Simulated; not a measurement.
# Tm2As4Ir2, r2SCAN: a self-consistent calculation at fixed positions

Program: an electronic-structure code (development build), plane waves with its own PAW datasets. The cell is a known structure type with other elements put in, at an estimated volume. It was generated, and needn't be a real material.

## Input

Lengths are in Å, energies in eV and positions fractional. Keys for the starting density, mixing and convergence are left out.

```yaml
crystal:
  lattice:
    - [3.84936509, 0.0, 0.0]
    - [0.0, 3.84936509, 0.0]
    - [0.0, 0.0, 9.76624123]
  atoms:
    - { symbol: Tm, position: [0.25, 0.25, 0.23632], spin: 2.0 }
    - { symbol: Tm, position: [0.75, 0.75, 0.76368], spin: 2.0 }
    - { symbol: As, position: [0.75, 0.25, 0.0] }
    - { symbol: As, position: [0.25, 0.75, 0.0] }
    - { symbol: As, position: [0.75, 0.75, 0.33565] }
    - { symbol: As, position: [0.25, 0.25, 0.66435] }
    - { symbol: Ir, position: [0.75, 0.25, 0.5], spin: 1.0 }
    - { symbol: Ir, position: [0.25, 0.75, 0.5], spin: 1.0 }
kpoints:
  mp_grid: { grid: [5, 5, 2], shift: [0.0, 0.0, 0.0] }
magnetization:
  spin_polarized: true
scf:
  occupations: { method: fermi_dirac }
hamiltonian:
  pseudopotentials: { kind: paw }
  xc: r2scan
basis:
  ecutwfc: 500
```

## Result

- Free energy: -69208.1133 eV per cell, -8651.0142 eV per atom (its zero depends on the PAW datasets)
- Energy extrapolated to zero smearing: -69208.0147 eV per cell
- Valence electrons: 140
- k-points at the start of the run: 26 (the crystal's symmetry wasn't imposed)
- Spin: collinear
- Total spin moment of the cell: about 3.2 μB

Electrons near each atom are the smooth valence density's integral over a sphere (radii in Å: Tm 1.40, As 1.40, Ir 1.40). The spheres may overlap, only waves up to 11 Å⁻¹ are summed, and the values aren't ionic charges. The spin moments are the program's own, from other spheres that don't overlap.

| Atom | Electrons | Spin moment, μB |
|---|---|---|
| Tm 1 | 20.91 | 1.61 |
| Tm 2 | 20.91 | 1.61 |
| As 3 | 14.16 | -0.01 |
| As 4 | 14.16 | -0.01 |
| As 5 | 14.55 | -0.01 |
| As 6 | 14.55 | -0.01 |
| Ir 7 | 16.31 | 0.00 |
| Ir 8 | 16.31 | 0.00 |

Long-wave Fourier components of the smooth valence density, as its integral over the cell times exp(-iG·r), in electrons:

| h k l | d, Å | Re | Im |
|---|---|---|---|
| 0 0 1 | 9.766 | -14.4 | 0.00 |
| 0 0 2 | 4.883 | 2.70 | 0.00 |
| 0 1 1 | 3.581 | -15.1 | 0.00 |
| 0 1 -1 | 3.581 | 15.1 | 0.00 |
| 1 0 1 | 3.581 | -15.1 | 0.00 |
| 1 0 -1 | 3.581 | 15.1 | 0.00 |
| 0 0 3 | 3.255 | 12.3 | 0.00 |
| 0 1 2 | 3.023 | -23.1 | 0.01 |
| 0 1 -2 | 3.023 | 23.1 | -0.01 |
| 1 0 2 | 3.023 | -23.1 | 0.00 |
| 1 0 -2 | 3.023 | 23.1 | 0.00 |
| 1 1 0 | 2.722 | -11.4 | 0.00 |
| 1 -1 0 | 2.722 | 11.4 | 0.00 |
| 1 1 1 | 2.622 | 7.98 | 0.01 |

This state isn't known to be the ground state. An open f shell has many self-consistent states, and a run often ends in a higher one.
